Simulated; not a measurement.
# Os4Tm2, PBE: a self-consistent calculation at fixed positions

Program: an electronic-structure code (development build), plane waves with its own PAW datasets. The cell is a known structure type with other elements put in, at an estimated volume. It was generated, and needn't be a real material.

## Input

Lengths are in Å, energies in eV and positions fractional. Keys for the starting density, mixing and convergence are left out.

```yaml
crystal:
  lattice:
    - [0.0, 3.746664, 3.746664]
    - [3.746664, 0.0, 3.746664]
    - [3.746664, 3.746664, 0.0]
  atoms:
    - { symbol: Os, position: [0.625, 0.625, 0.625] }
    - { symbol: Os, position: [0.125, 0.625, 0.625] }
    - { symbol: Os, position: [0.625, 0.625, 0.125] }
    - { symbol: Os, position: [0.625, 0.125, 0.625] }
    - { symbol: Tm, position: [0.0, 0.0, 0.0] }
    - { symbol: Tm, position: [0.25, 0.25, 0.25] }
kpoints:
  mp_grid: { grid: [4, 4, 4], shift: [0.0, 0.0, 0.0] }
magnetization:
  spin_polarized: false
scf:
  occupations: { method: fermi_dirac }
  lower_state_search: "off"
hamiltonian:
  pseudopotentials: { kind: paw }
  xc: pbe
basis:
  ecutwfc: 420
```

## Result

- Free energy: -71361.8013 eV per cell, -11893.6335 eV per atom (its zero depends on the PAW datasets)
- Energy extrapolated to zero smearing: -71361.4298 eV per cell
- Valence electrons: 110
- k-points at the start of the run: 8
- Spin: not polarised

Electrons near each atom are the smooth valence density's integral over a sphere (radii in Å: Os 1.40, Tm 1.40). The spheres may overlap, only waves up to 11 Å⁻¹ are summed, and the values aren't ionic charges.

| Atom | Electrons |
|---|---|
| Os 1 | 15.10 |
| Os 2 | 15.10 |
| Os 3 | 15.10 |
| Os 4 | 15.10 |
| Tm 5 | 21.06 |
| Tm 6 | 21.06 |

Long-wave Fourier components of the smooth valence density, as the integral over the cell of the density times exp(-iG·r), in electrons:

| h k l | d, Å | Re | Im |
|---|---|---|---|
| 1 1 1 | 4.326 | 1.74 | 1.74 |
| 0 0 1 | 4.326 | 1.74 | -1.74 |
| 0 1 0 | 4.326 | 1.74 | -1.74 |
| 1 0 0 | 4.326 | 1.74 | -1.74 |
| 0 1 -1 | 2.649 | 29.0 | 0.00 |
| 1 0 -1 | 2.649 | 29.0 | 0.00 |
| 1 1 2 | 2.649 | 29.0 | 0.00 |
| 1 2 1 | 2.649 | 29.0 | 0.00 |
| 1 -1 0 | 2.649 | 29.0 | 0.00 |
| 2 1 1 | 2.649 | 29.0 | 0.00 |
| 0 1 2 | 2.259 | 21.8 | 21.8 |
| 0 2 1 | 2.259 | 21.8 | 21.8 |
| 1 0 2 | 2.259 | 21.8 | 21.8 |
| 1 2 2 | 2.259 | 21.8 | -21.8 |

This state isn't known to be the ground state. Spin polarisation was switched off, and a magnetic state may lie much lower.
